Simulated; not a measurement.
# NdBi2O4Cl, PBE +U: a self-consistent calculation at fixed positions

Program: an electronic-structure code (development build), plane waves with its own PAW datasets. The cell is a slab in vacuum. It was generated, and needn't be a real material.

## Input

Lengths are in Å, energies in eV and positions fractional. Keys for the starting density, mixing and convergence are left out.

```yaml
crystal:
  lattice:
    - [3.929295, 0.0, 0.0]
    - [0.090648, -3.952125, 0.0]
    - [0.0, 0.0, 17.123386]
  atoms:
    - { symbol: Nd, position: [0.96977, 0.999836, 0.406984] }
    - { symbol: Bi, position: [0.443784, 0.509627, 0.270375] }
    - { symbol: Bi, position: [0.488739, 0.498012, 0.003686] }
    - { symbol: O, position: [0.978784, 0.458309, 0.311233] }
    - { symbol: O, position: [0.513762, 0.989444, 0.3257] }
    - { symbol: O, position: [0.030598, 0.416736, 0.486831] }
    - { symbol: O, position: [0.451234, 0.997479, 0.501669] }
    - { symbol: Cl, position: [0.946978, 0.058475, 0.164826] }
kpoints:
  mp_grid: { grid: [5, 5, 1], shift: [0.0, 0.5, 0.0] }
magnetization:
  spin_polarized: false
scf:
  occupations: { method: fermi_dirac }
hamiltonian:
  pseudopotentials: { kind: paw }
  xc: pbe
  hubbard:
    projectors: all-electron-ortho-atomic
    sites: [{ species: Nd, l: f, u_eff: 6.07 }]
basis:
  ecutwfc: 420
```

## Result

- Free energy: -35465.3622 eV per cell, -4433.1703 eV per atom (its zero depends on the PAW datasets)
- Energy extrapolated to zero smearing: -35465.2596 eV per cell
- Valence electrons: 75
- k-points at the start of the run: 13
- Spin: not polarised

Electrons near each atom are the smooth valence density's integral over a sphere (radii in Å: Nd 1.40, Bi 1.40, O 0.95, Cl 1.28). The spheres may overlap, only waves up to 11 Å⁻¹ are summed, and the values aren't ionic charges.

| Atom | Electrons |
|---|---|
| Nd 1 | 11.47 |
| Bi 2 | 12.96 |
| Bi 3 | 12.51 |
| O 4 | 5.77 |
| O 5 | 5.73 |
| O 6 | 5.38 |
| O 7 | 5.27 |
| Cl 8 | 6.13 |

Eigenvalues of the Hubbard occupation matrices (for one spin):

- Nd 1 4f: 0.01 0.02 0.02 0.03 0.04 0.38 0.99

Long-wave Fourier components of the smooth valence density, as its integral over the cell times exp(-iG·r), in electrons:

| h k l | d, Å | Re | Im |
|---|---|---|---|
| 0 0 1 | 17.123 | -12.0 | -39.4 |
| 0 0 2 | 8.562 | 6.17 | 17.9 |
| 0 0 3 | 5.708 | 12.4 | 1.53 |
| 0 0 4 | 4.281 | 19.1 | -4.09 |
| 0 1 0 | 3.952 | -5.78 | -4.74 |
| 1 0 0 | 3.928 | -5.97 | -2.28 |
| 0 1 1 | 3.851 | -16.2 | 3.65 |
| 0 1 -1 | 3.851 | -12.3 | -0.17 |
| 1 0 1 | 3.829 | -13.0 | 1.50 |
| 1 0 -1 | 3.829 | -12.6 | 0.98 |
| 0 1 2 | 3.588 | 1.66 | 0.21 |
| 0 1 -2 | 3.588 | 2.63 | -3.26 |
| 1 0 2 | 3.570 | -0.37 | 1.23 |
| 1 0 -2 | 3.570 | -0.33 | -2.91 |

This state isn't known to be the ground state.
